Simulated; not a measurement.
# Al2O2Cl2Ca2H2I2, r2SCAN: a self-consistent calculation at fixed positions

Program: an electronic-structure code (development build), plane waves with its own PAW datasets. The cell is a stack of two films. It was generated, and needn't be a real material.

## Input

Lengths are in Å, energies in eV and positions fractional. Keys for the starting density, mixing and convergence are left out.

```yaml
crystal:
  lattice:
    - [3.659715, 0.00795, -0.087093]
    - [0.025569, 12.412304, -0.061712]
    - [-0.135028, -0.02975, 6.024173]
  atoms:
    - { symbol: Al, position: [0.691546, 0.562315, 0.198115] }
    - { symbol: Al, position: [0.177114, 0.002587, 0.161711] }
    - { symbol: O, position: [0.215193, 0.502186, 0.172508] }
    - { symbol: O, position: [0.676685, 0.063799, 0.192526] }
    - { symbol: Cl, position: [0.171906, 0.672518, 0.284005] }
    - { symbol: Cl, position: [0.724666, 0.898705, 0.05525] }
    - { symbol: Ca, position: [0.563297, 0.416857, 0.775286] }
    - { symbol: Ca, position: [0.090277, 0.097193, 0.493116] }
    - { symbol: H, position: [0.094357, 0.261018, 0.79799] }
    - { symbol: H, position: [0.599853, 0.256669, 0.501545] }
    - { symbol: I, position: [0.572935, 0.923663, 0.774044] }
    - { symbol: I, position: [0.104814, 0.581467, 0.511542] }
kpoints:
  mp_grid: { grid: [5, 2, 3], shift: [0.0, 0.0, 0.5] }
magnetization:
  spin_polarized: false
scf:
  occupations: { method: fermi_dirac }
  lower_state_search: "off"
hamiltonian:
  pseudopotentials: { kind: paw }
  xc: r2scan
basis:
  ecutwfc: 500
```

## Result

- Free energy: -23095.9664 eV per cell, -1924.6639 eV per atom (its zero depends on the PAW datasets)
- Energy extrapolated to zero smearing: -23095.9285 eV per cell
- Valence electrons: 88
- k-points at the start of the run: 16
- Spin: not polarised

Electrons near each atom are the smooth valence density's integral over a sphere (radii in Å: Al 1.40, O 0.95, Cl 1.28, Ca 1.40, H 0.66, I 1.40). The spheres may overlap, only waves up to 11 Å⁻¹ are summed, and the values aren't ionic charges.

| Atom | Electrons |
|---|---|
| Al 1 | 2.79 |
| Al 2 | 2.69 |
| O 3 | 5.73 |
| O 4 | 5.70 |
| Cl 5 | 7.23 |
| Cl 6 | 7.35 |
| Ca 7 | 8.32 |
| Ca 8 | 8.52 |
| H 9 | 0.57 |
| H 10 | 0.59 |
| I 11 | 16.04 |
| I 12 | 16.18 |

Long-wave Fourier components of the smooth valence density, as its integral over the cell times exp(-iG·r), in electrons:

| h k l | d, Å | Re | Im |
|---|---|---|---|
| 0 1 0 | 12.412 | 1.66 | 11.9 |
| 0 2 0 | 6.206 | 32.3 | -5.90 |
| 0 0 1 | 6.019 | -9.54 | 2.70 |
| 0 1 -1 | 5.437 | 8.65 | -5.24 |
| 0 1 1 | 5.395 | 13.0 | 5.61 |
| 0 2 -1 | 4.342 | 22.8 | 21.2 |
| 0 2 1 | 4.300 | -22.9 | 25.7 |
| 0 3 0 | 4.137 | 0.38 | 14.0 |
| 1 0 0 | 3.657 | -1.36 | -2.92 |
| 1 1 0 | 3.511 | -8.84 | 19.8 |
| 1 -1 0 | 3.504 | -14.2 | 16.4 |
| 0 3 -1 | 3.425 | 7.93 | -3.08 |
| 0 3 1 | 3.394 | -10.7 | -2.33 |
| 1 0 -1 | 3.191 | -7.71 | 27.7 |

This state isn't known to be the ground state.
